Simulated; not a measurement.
# LiGe3Pd, r2SCAN: a self-consistent calculation at fixed positions

Program: an electronic-structure code (development build), plane waves with its own PAW datasets. The cell is a known structure type with other elements put in, then strained and with its atoms displaced. It was generated, and needn't be a real material.

## Input

Lengths are in Å, energies in eV and positions fractional. Keys for the starting density, mixing and convergence are left out.

```yaml
crystal:
  lattice:
    - [-0.007356, 4.212123, 0.021518]
    - [4.211431, -0.007356, -0.102501]
    - [2.232341, 2.075029, -5.301244]
  atoms:
    - { symbol: Li, position: [0.648829, 0.622076, 0.715776] }
    - { symbol: Ge, position: [0.789503, 0.273264, 0.482399] }
    - { symbol: Ge, position: [0.223611, 0.760274, 0.516083] }
    - { symbol: Pd, position: [0.979396, 0.013064, 0.012415] }
    - { symbol: Ge, position: [0.394522, 0.384612, 0.205782] }
kpoints:
  mp_grid: { grid: [5, 5, 4], shift: [0.5, 0.5, 0.5] }
magnetization:
  spin_polarized: false
scf:
  occupations: { method: fermi_dirac }
  lower_state_search: "off"
hamiltonian:
  pseudopotentials: { kind: paw }
  xc: r2scan
basis:
  ecutwfc: 500
```

## Result

- Free energy: -20097.3340 eV per cell, -4019.4668 eV per atom (its zero depends on the PAW datasets)
- Energy extrapolated to zero smearing: -20097.2881 eV per cell
- Valence electrons: 63
- k-points at the start of the run: 50
- Spin: not polarised

Electrons near each atom are the smooth valence density's integral over a sphere (radii in Å: Li 1.40, Ge 1.40, Pd 1.40). The spheres may overlap, only waves up to 11 Å⁻¹ are summed, and the values aren't ionic charges.

| Atom | Electrons |
|---|---|
| Li 1 | 3.23 |
| Ge 2 | 12.94 |
| Ge 3 | 12.91 |
| Pd 4 | 16.96 |
| Ge 5 | 12.98 |

Long-wave Fourier components of the smooth valence density, as its integral over the cell times exp(-iG·r), in electrons:

| h k l | d, Å | Re | Im |
|---|---|---|---|
| 0 0 1 | 5.256 | -5.81 | -10.6 |
| 0 1 1 | 3.974 | 1.86 | 1.99 |
| 1 0 0 | 3.924 | 8.28 | -3.38 |
| 1 0 1 | 3.896 | 1.26 | 5.63 |
| 0 1 0 | 3.842 | 3.05 | -6.77 |
| 1 -1 0 | 2.981 | 3.88 | 0.32 |
| 1 1 1 | 2.972 | 4.21 | 3.39 |
| 0 1 2 | 2.760 | 18.0 | 5.37 |
| 1 0 -1 | 2.707 | 9.91 | -5.25 |
| 1 0 2 | 2.680 | 15.2 | 7.34 |
| 1 -1 -1 | 2.641 | 29.5 | 10.9 |
| 0 1 -1 | 2.630 | 18.3 | -7.37 |
| 0 0 2 | 2.628 | 18.6 | -6.91 |
| 1 1 2 | 2.618 | 30.7 | -10.2 |

This state isn't known to be the ground state.
